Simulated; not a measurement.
# Nd3H9, PBE: a self-consistent calculation at fixed positions

Program: an electronic-structure code (development build), plane waves with its own PAW datasets. The cell is disordered. It was generated, and needn't be a real material.

## Input

Lengths are in Å, energies in eV and positions fractional. Keys for the starting density, mixing and convergence are left out.

```yaml
crystal:
  lattice:
    - [5.306851, 0.071682, -0.606516]
    - [-1.166265, 5.934483, 1.480362]
    - [0.670966, 0.137447, 5.263003]
  atoms:
    - { symbol: Nd, position: [0.936797, 0.310382, 0.251958] }
    - { symbol: Nd, position: [0.714658, 0.611877, 0.673331] }
    - { symbol: Nd, position: [0.32708, 0.921702, 0.24975] }
    - { symbol: H, position: [0.401691, 0.72373, 0.924356] }
    - { symbol: H, position: [0.661682, 0.603944, 0.19818] }
    - { symbol: H, position: [0.463387, 0.283467, 0.467566] }
    - { symbol: H, position: [0.338351, 0.495502, 0.421079] }
    - { symbol: H, position: [0.077871, 0.929288, 0.700114] }
    - { symbol: H, position: [0.184975, 0.64395, 0.753403] }
    - { symbol: H, position: [0.142273, 0.5431, 0.551209] }
    - { symbol: H, position: [0.637373, 0.950221, 0.830705] }
    - { symbol: H, position: [0.632576, 0.166513, 0.870457] }
kpoints:
  mp_grid: { grid: [4, 3, 4], shift: [0.0, 0.0, 0.5] }
magnetization:
  spin_polarized: false
scf:
  occupations: { method: fermi_dirac }
  lower_state_search: "off"
hamiltonian:
  pseudopotentials: { kind: paw }
  xc: pbe
basis:
  ecutwfc: 420
```

## Result

- Free energy: -22127.6809 eV per cell, -1843.9734 eV per atom (its zero depends on the PAW datasets)
- Energy extrapolated to zero smearing: -22126.7508 eV per cell
- Valence electrons: 51
- k-points at the start of the run: 24
- Spin: not polarised

Electrons near each atom are the smooth valence density's integral over a sphere (radii in Å: Nd 1.40, H 0.66). The spheres may overlap, only waves up to 11 Å⁻¹ are summed, and the values aren't ionic charges.

| Atom | Electrons |
|---|---|
| Nd 1 | 11.48 |
| Nd 2 | 11.49 |
| Nd 3 | 11.47 |
| H 4 | 0.57 |
| H 5 | 0.57 |
| H 6 | 0.56 |
| H 7 | 0.59 |
| H 8 | 0.56 |
| H 9 | 0.55 |
| H 10 | 0.59 |
| H 11 | 0.53 |
| H 12 | 0.57 |

Long-wave Fourier components of the smooth valence density, as its integral over the cell times exp(-iG·r), in electrons:

| h k l | d, Å | Re | Im |
|---|---|---|---|
| 0 1 0 | 5.915 | -4.05 | 3.56 |
| 1 0 0 | 5.223 | 0.39 | 3.84 |
| 0 0 1 | 5.146 | -5.61 | -9.15 |
| 0 1 1 | 4.460 | -5.44 | -10.8 |
| 1 -1 0 | 4.399 | -7.67 | -3.38 |
| 1 0 1 | 3.789 | -10.7 | -6.36 |
| 1 -1 -1 | 3.578 | -8.76 | -12.4 |
| 1 1 0 | 3.562 | -2.20 | -20.1 |
| 1 0 -1 | 3.554 | 9.64 | 2.68 |
| 0 1 -1 | 3.484 | 13.0 | 5.94 |
| 1 1 1 | 3.232 | -8.70 | -1.28 |
| 1 -1 1 | 3.151 | 0.72 | 15.9 |
| 0 2 0 | 2.958 | 0.58 | 2.18 |
| 0 2 1 | 2.887 | 13.1 | 4.05 |

This state isn't known to be the ground state.
